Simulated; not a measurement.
# CuO2Ca2Br2, r2SCAN +U: a self-consistent calculation at fixed positions

Program: an electronic-structure code (development build), plane waves with its own PAW datasets. The cell matches entry 2002175 of the Crystallography Open Database, at 0.998 times its volume per atom.

## Input

Lengths are in Å, energies in eV and positions fractional. Keys for the starting density, mixing and convergence are left out.

```yaml
crystal:
  lattice:
    - [-1.93637242, 1.93637242, 8.62697636]
    - [1.93637242, -1.93637242, 8.62697636]
    - [1.93637242, 1.93637242, -8.62697636]
  atoms:
    - { symbol: Cu, position: [0.0, 0.0, 0.0] }
    - { symbol: O, position: [0.5, 0.0, 0.5] }
    - { symbol: O, position: [0.0, 0.5, 0.5] }
    - { symbol: Ca, position: [0.4097, 0.4097, 0.0] }
    - { symbol: Ca, position: [0.5903, 0.5903, 0.0] }
    - { symbol: Br, position: [0.1707, 0.1707, 0.0] }
    - { symbol: Br, position: [0.8293, 0.8293, 0.0] }
kpoints:
  mp_grid: { grid: [5, 5, 7], shift: [0.0, 0.0, 0.0] }
magnetization:
  spin_polarized: true
scf:
  occupations: { method: tetrahedron }
hamiltonian:
  pseudopotentials: { kind: paw }
  xc: r2scan
  hubbard:
    projectors: all-electron-ortho-atomic
    sites:
      - { species: Cu, l: d, u_eff: 3.71 }
      - { species: O, l: p, u_eff: 4.17 }
basis:
  ecutwfc: 500
```

## Result

- Free energy: -17004.4967 eV per cell, -2429.2138 eV per atom (its zero depends on the PAW datasets)
- Valence electrons: 65
- k-points at the start of the run: 54
- Spin: collinear
- Total spin moment of the cell: about 1.0 μB

Electrons near each atom are the smooth valence density's integral over a sphere (radii in Å: Cu 1.40, O 0.95, Ca 1.40, Br 1.40). The spheres may overlap, only waves up to 11 Å⁻¹ are summed, and the values aren't ionic charges. The spin moments are the program's own, from other spheres that don't overlap.

| Atom | Electrons | Spin moment, μB |
|---|---|---|
| Cu 1 | 19.13 | 0.76 |
| O 2 | 5.81 | 0.12 |
| O 3 | 5.81 | 0.12 |
| Ca 4 | 8.43 | 0.00 |
| Ca 5 | 8.43 | 0.00 |
| Br 6 | 6.14 | 0.00 |
| Br 7 | 6.14 | 0.00 |

Long-wave Fourier components of the smooth valence density, as its integral over the cell times exp(-iG·r), in electrons:

| h k l | d, Å | Re | Im |
|---|---|---|---|
| 1 1 -1 | 8.627 | 30.7 | 0.00 |
| 2 2 -2 | 4.314 | 14.2 | 0.00 |
| 0 1 0 | 3.779 | 8.49 | 0.00 |
| 0 1 -1 | 3.779 | 8.49 | 0.00 |
| 1 0 0 | 3.779 | 8.49 | 0.00 |
| 1 0 -1 | 3.779 | 8.49 | 0.00 |
| 1 2 -2 | 3.212 | 9.75 | 0.00 |
| 1 2 -1 | 3.212 | 9.75 | 0.00 |
| 2 1 -2 | 3.212 | 9.75 | 0.00 |
| 2 1 -1 | 3.212 | 9.75 | 0.00 |
| 3 3 -3 | 2.876 | 17.8 | 0.00 |
| 0 0 1 | 2.738 | 20.2 | 0.00 |
| 1 -1 0 | 2.738 | 20.2 | 0.00 |
| 0 2 -1 | 2.610 | 7.11 | 0.00 |

This state isn't known to be the ground state.
